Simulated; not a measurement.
# MnAuSb, PBE: a self-consistent calculation at fixed positions

Program: an electronic-structure code (development build), plane waves with its own PAW datasets. The cell is strained, with displaced atoms. It was generated, and needn't be a real material.

## Input

Lengths are in Å, energies in eV and positions fractional. Keys for the starting density, mixing and convergence are left out.

```yaml
crystal:
  lattice:
    - [-0.003404, 3.145918, 3.145488]
    - [3.118638, 0.010013, 3.132071]
    - [3.029714, 3.043578, 0.098937]
  atoms:
    - { symbol: Mn, position: [0.523968, 0.556932, 0.519396] }
    - { symbol: Au, position: [0.356831, 0.188781, 0.302699] }
    - { symbol: Sb, position: [0.942012, 0.990185, 0.010678] }
kpoints:
  mp_grid: { grid: [5, 5, 5], shift: [0.5, 0.5, 0.0] }
magnetization:
  spin_polarized: false
scf:
  occupations: { method: gaussian, width: 0.0393 }
  lower_state_search: "off"
hamiltonian:
  pseudopotentials: { kind: paw }
  xc: pbe
basis:
  ecutwfc: 420
```

## Result

- Free energy: -23527.2130 eV per cell, -7842.4043 eV per atom (its zero depends on the PAW datasets)
- Energy extrapolated to zero smearing: -23527.2107 eV per cell
- Valence electrons: 49
- k-points at the start of the run: 63
- Spin: not polarised

Electrons near each atom are the smooth valence density's integral over a sphere (radii in Å: Mn 1.40, Au 1.40, Sb 1.40). The spheres may overlap, only waves up to 11 Å⁻¹ are summed, and the values aren't ionic charges.

| Atom | Electrons |
|---|---|
| Mn 1 | 14.60 |
| Au 2 | 18.54 |
| Sb 3 | 13.71 |

Long-wave Fourier components of the smooth valence density, as its integral over the cell times exp(-iG·r), in electrons:

| h k l | d, Å | Re | Im |
|---|---|---|---|
| 1 0 0 | 3.607 | -10.3 | -5.11 |
| 1 1 1 | 3.601 | 7.97 | 21.3 |
| 0 1 0 | 3.587 | 4.35 | -7.67 |
| 0 0 1 | 3.450 | -5.58 | -11.6 |
| 1 0 1 | 3.087 | 12.5 | 9.90 |
| 1 1 0 | 3.087 | 5.98 | 1.93 |
| 0 1 1 | 3.074 | 6.49 | -5.64 |
| 2 1 1 | 2.224 | 13.1 | -9.45 |
| 1 -1 0 | 2.212 | 18.3 | -3.53 |
| 1 2 1 | 2.210 | 18.6 | -6.15 |
| 1 0 -1 | 2.148 | 21.1 | -0.25 |
| 1 1 2 | 2.146 | 16.6 | -10.1 |
| 0 1 -1 | 2.143 | 20.0 | 4.08 |
| 2 0 1 | 1.891 | 4.12 | 5.51 |

This state isn't known to be the ground state.
